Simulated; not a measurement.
# CaF6Ti, a composed functional: a self-consistent calculation at fixed positions

Program: an electronic-structure code (development build), plane waves with its own PAW datasets. The cell is strained, with displaced atoms. It was generated, and needn't be a real material.

## Input

Lengths are in Å, energies in eV and positions fractional. Keys for the starting density, mixing and convergence are left out.

```yaml
crystal:
  lattice:
    - [2.896775, 1.704169, 4.775063]
    - [-3.042304, 1.731277, 4.854597]
    - [-2.946064, -5.095212, 0.024064]
  atoms:
    - { symbol: Ca, position: [0.989038, 0.516007, 0.497859] }
    - { symbol: F, position: [0.465364, 0.718325, 0.240306] }
    - { symbol: F, position: [0.963059, 0.231858, 0.720264] }
    - { symbol: F, position: [0.940009, 0.23511, 0.222958] }
    - { symbol: F, position: [0.509925, 0.286002, 0.753032] }
    - { symbol: F, position: [0.04879, 0.761239, 0.77471] }
    - { symbol: F, position: [0.05032, 0.771594, 0.28598] }
    - { symbol: Ti, position: [0.004009, 0.995196, 0.002075] }
kpoints:
  mp_grid: { grid: [4, 4, 4], shift: [0.5, 0.5, 0.0] }
magnetization:
  spin_polarized: false
scf:
  occupations: { method: fermi_dirac }
  lower_state_search: "off"
hamiltonian:
  pseudopotentials: { kind: paw }
  xc: { exchange: r2scan, correlation: pbe }
basis:
  ecutwfc: 500
```

## Result

- Free energy: -9196.6168 eV per cell, -1149.5771 eV per atom (its zero depends on the PAW datasets)
- Energy extrapolated to zero smearing: -9196.6168 eV per cell
- Valence electrons: 64
- k-points at the start of the run: 32
- Spin: not polarised

Electrons near each atom are the smooth valence density's integral over a sphere (radii in Å: Ca 1.40, F 0.96, Ti 1.40). The spheres may overlap, only waves up to 11 Å⁻¹ are summed, and the values aren't ionic charges.

| Atom | Electrons |
|---|---|
| Ca 1 | 8.58 |
| F 2 | 6.76 |
| F 3 | 6.74 |
| F 4 | 6.73 |
| F 5 | 6.74 |
| F 6 | 6.75 |
| F 7 | 6.75 |
| Ti 8 | 11.22 |

Long-wave Fourier components of the smooth valence density, as its integral over the cell times exp(-iG·r), in electrons:

| h k l | d, Å | Re | Im |
|---|---|---|---|
| 0 1 0 | 4.894 | 1.58 | 0.99 |
| 1 1 0 | 4.808 | 16.6 | 0.56 |
| 0 0 1 | 4.806 | 1.55 | -0.09 |
| 1 0 -1 | 4.789 | 1.46 | -0.50 |
| 0 1 1 | 4.212 | 27.4 | -0.97 |
| 1 1 -1 | 4.181 | 27.2 | 1.25 |
| 1 0 0 | 4.142 | 26.8 | -0.81 |
| 1 2 0 | 2.992 | 2.70 | 0.01 |
| 1 -1 -1 | 2.969 | 1.48 | -0.50 |
| 0 1 -1 | 2.966 | 1.54 | 0.00 |
| 1 0 -2 | 2.943 | 1.51 | 0.44 |
| 1 1 1 | 2.938 | 2.26 | -2.17 |
| 2 1 -1 | 2.920 | 1.89 | 0.30 |
| 0 2 1 | 2.557 | -2.00 | 0.96 |

This state isn't known to be the ground state.
